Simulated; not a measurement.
# Al2HgS4, r2SCAN: a self-consistent calculation at fixed positions

Program: an electronic-structure code (development build), plane waves with its own PAW datasets. The cell matches entry 1537365 of the Crystallography Open Database, at 1.035 times its volume per atom.

## Input

Lengths are in Å, energies in eV and positions fractional. Keys for the starting density, mixing and convergence are left out.

```yaml
crystal:
  lattice:
    - [0.0, 5.550704, 0.0]
    - [5.550704, 0.0, 0.0]
    - [2.775352, 2.775352, -5.188613]
  atoms:
    - { symbol: Al, position: [0.5, 0.5, 0.0] }
    - { symbol: Hg, position: [0.0, 0.0, 0.0] }
    - { symbol: Al, position: [0.75, 0.25, 0.5] }
    - { symbol: S, position: [0.397, 0.417, 0.726] }
    - { symbol: S, position: [0.583, 0.123, 0.274] }
    - { symbol: S, position: [0.877, 0.857, 0.726] }
    - { symbol: S, position: [0.143, 0.603, 0.274] }
kpoints:
  mp_grid: { grid: [4, 4, 4], shift: [0.0, 0.0, 0.5] }
magnetization:
  spin_polarized: false
scf:
  occupations: { method: fermi_dirac }
  lower_state_search: "off"
hamiltonian:
  pseudopotentials: { kind: paw }
  xc: r2scan
basis:
  ecutwfc: 500
```

## Result

- Free energy: -18538.5715 eV per cell, -2648.3674 eV per atom (its zero depends on the PAW datasets)
- Energy extrapolated to zero smearing: -18538.5715 eV per cell
- Valence electrons: 50
- k-points at the start of the run: 12
- Spin: not polarised

Electrons near each atom are the smooth valence density's integral over a sphere (radii in Å: Al 1.40, Hg 1.40, S 1.32). The spheres may overlap, only waves up to 11 Å⁻¹ are summed, and the values aren't ionic charges.

| Atom | Electrons |
|---|---|
| Al 1 | 2.33 |
| Hg 2 | 18.59 |
| Al 3 | 2.13 |
| S 4 | 5.40 |
| S 5 | 5.40 |
| S 6 | 5.40 |
| S 7 | 5.40 |

Long-wave Fourier components of the smooth valence density, as its integral over the cell times exp(-iG·r), in electrons:

| h k l | d, Å | Re | Im |
|---|---|---|---|
| 0 0 1 | 5.189 | 14.0 | 0.00 |
| 0 1 0 | 4.894 | 13.5 | -0.57 |
| 0 1 1 | 4.894 | 13.5 | 0.57 |
| 1 0 0 | 4.894 | 13.5 | 0.57 |
| 1 0 1 | 4.894 | 13.5 | -0.57 |
| 1 1 1 | 3.925 | 15.0 | 0.00 |
| 1 -1 0 | 3.925 | 15.0 | 0.00 |
| 1 1 0 | 3.130 | 13.9 | 11.1 |
| 1 1 2 | 3.130 | 13.9 | -11.1 |
| 1 -1 1 | 3.130 | 13.9 | 11.1 |
| 1 -1 -1 | 3.130 | 13.9 | -11.1 |
| 0 1 2 | 2.936 | 13.0 | -0.58 |
| 0 1 -1 | 2.936 | 13.0 | 0.58 |
| 1 0 2 | 2.936 | 13.0 | 0.58 |

This state isn't known to be the ground state.
